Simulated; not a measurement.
# Er2CuO4, RPBE: a self-consistent calculation at fixed positions

Program: an electronic-structure code (development build), plane waves with its own PAW datasets. The cell is a known structure type with other elements put in, at an estimated volume. It was generated, and needn't be a real material.

## Input

Lengths are in Å, energies in eV and positions fractional. Keys for the starting density, mixing and convergence are left out.

```yaml
crystal:
  lattice:
    - [0.0, 3.82143, 0.0]
    - [3.82143, 0.0, 0.0]
    - [1.910715, 1.910715, -5.795999]
  atoms:
    - { symbol: Er, position: [0.35, 0.35, 0.3] }
    - { symbol: Er, position: [0.65, 0.65, 0.7] }
    - { symbol: Cu, position: [0.0, 0.0, 0.0] }
    - { symbol: O, position: [0.75, 0.25, 0.5] }
    - { symbol: O, position: [0.25, 0.75, 0.5] }
    - { symbol: O, position: [0.5, 0.0, 0.0] }
    - { symbol: O, position: [0.0, 0.5, 0.0] }
kpoints:
  mp_grid: { grid: [5, 5, 3], shift: [0.5, 0.5, 0.0] }
magnetization:
  spin_polarized: false
scf:
  occupations: { method: gaussian, width: 0.0331 }
  lower_state_search: "off"
hamiltonian:
  pseudopotentials: { kind: paw }
  xc: rpbe
basis:
  ecutwfc: 420
```

## Result

- Free energy: -33107.8552 eV per cell, -4729.6936 eV per atom (its zero depends on the PAW datasets)
- Energy extrapolated to zero smearing: -33107.8457 eV per cell
- Valence electrons: 87
- k-points at the start of the run: 24
- Spin: not polarised

Electrons near each atom are the smooth valence density's integral over a sphere (radii in Å: Er 1.40, Cu 1.40, O 0.95). The spheres may overlap, only waves up to 11 Å⁻¹ are summed, and the values aren't ionic charges.

| Atom | Electrons |
|---|---|
| Er 1 | 20.14 |
| Er 2 | 20.14 |
| Cu 3 | 19.37 |
| O 4 | 5.71 |
| O 5 | 5.71 |
| O 6 | 5.69 |
| O 7 | 5.69 |

Long-wave Fourier components of the smooth valence density, as its integral over the cell times exp(-iG·r), in electrons:

| h k l | d, Å | Re | Im |
|---|---|---|---|
| 0 0 1 | 5.796 | 5.49 | 0.00 |
| 0 1 0 | 3.629 | -3.47 | 0.00 |
| 0 1 1 | 3.629 | -3.47 | 0.00 |
| 1 0 0 | 3.629 | -3.47 | 0.00 |
| 1 0 1 | 3.629 | -3.47 | 0.00 |
| 0 0 2 | 2.898 | 8.95 | 0.00 |
| 0 1 2 | 2.717 | 39.6 | 0.00 |
| 0 1 -1 | 2.717 | 39.6 | 0.00 |
| 1 0 2 | 2.717 | 39.6 | 0.00 |
| 1 0 -1 | 2.717 | 39.6 | 0.00 |
| 1 1 1 | 2.702 | 24.0 | 0.00 |
| 1 -1 0 | 2.702 | 24.0 | 0.00 |
| 1 1 0 | 2.449 | 5.46 | 0.00 |
| 1 1 2 | 2.449 | 5.46 | 0.00 |

This state isn't known to be the ground state.
